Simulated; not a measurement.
# LiZn4P3, a composed functional: a self-consistent calculation at fixed positions

Program: an electronic-structure code (development build), plane waves with its own PAW datasets. The cell is a known structure type with other elements put in, at an estimated volume. It was generated, and needn't be a real material.

## Input

Lengths are in Å, energies in eV and positions fractional. Keys for the starting density, mixing and convergence are left out.

```yaml
crystal:
  lattice:
    - [3.709965, 0.0, 0.0]
    - [0.0, 3.709965, 0.0]
    - [0.0, 0.0, 9.202482]
  atoms:
    - { symbol: Li, position: [0.0, 0.0, 0.5] }
    - { symbol: Zn, position: [0.0, 0.5, 0.15773] }
    - { symbol: Zn, position: [0.5, 0.0, 0.15773] }
    - { symbol: Zn, position: [0.0, 0.5, 0.84227] }
    - { symbol: Zn, position: [0.5, 0.0, 0.84227] }
    - { symbol: P, position: [0.5, 0.5, 0.28642] }
    - { symbol: P, position: [0.5, 0.5, 0.71358] }
    - { symbol: P, position: [0.0, 0.0, 0.0] }
kpoints:
  mp_grid: { grid: [5, 5, 2], shift: [0.0, 0.0, 0.0] }
magnetization:
  spin_polarized: false
scf:
  occupations: { method: fermi_dirac }
  lower_state_search: "off"
hamiltonian:
  pseudopotentials: { kind: paw }
  xc: { exchange: { rpw86: 0.16, b88: 0.84 }, correlation: lda }
total_charge: 1
basis:
  ecutwfc: 420
```

## Result

- Free energy: -16000.4618 eV per cell, -2000.0577 eV per atom (its zero depends on the PAW datasets)
- Energy extrapolated to zero smearing: -16000.4319 eV per cell
- Valence electrons: 65
- k-points at the start of the run: 12
- Spin: not polarised

Electrons near each atom are the smooth valence density's integral over a sphere (radii in Å: Li 1.40, Zn 1.40, P 1.39). The spheres may overlap, only waves up to 11 Å⁻¹ are summed, and the values aren't ionic charges.

| Atom | Electrons |
|---|---|
| Li 1 | 2.15 |
| Zn 2 | 11.99 |
| Zn 3 | 11.99 |
| Zn 4 | 11.99 |
| Zn 5 | 11.99 |
| P 6 | 4.96 |
| P 7 | 4.96 |
| P 8 | 5.04 |

Long-wave Fourier components of the smooth valence density, as its integral over the cell times exp(-iG·r), in electrons:

| h k l | d, Å | Re | Im |
|---|---|---|---|
| 0 0 1 | 9.203 | 24.7 | 0.00 |
| 0 0 2 | 4.601 | -16.7 | 0.00 |
| 0 1 0 | 3.710 | -0.86 | 0.00 |
| 1 0 0 | 3.710 | -0.86 | 0.00 |
| 0 1 1 | 3.441 | 1.63 | 0.00 |
| 0 1 -1 | 3.441 | 1.63 | 0.00 |
| 1 0 1 | 3.441 | 1.63 | 0.00 |
| 1 0 -1 | 3.441 | 1.63 | 0.00 |
| 0 0 3 | 3.067 | -31.2 | 0.00 |
| 0 1 2 | 2.888 | 6.53 | 0.00 |
| 0 1 -2 | 2.888 | 6.53 | 0.00 |
| 1 0 2 | 2.888 | 6.53 | 0.00 |
| 1 0 -2 | 2.888 | 6.53 | 0.00 |
| 1 1 0 | 2.623 | -25.5 | 0.00 |

This state isn't known to be the ground state.
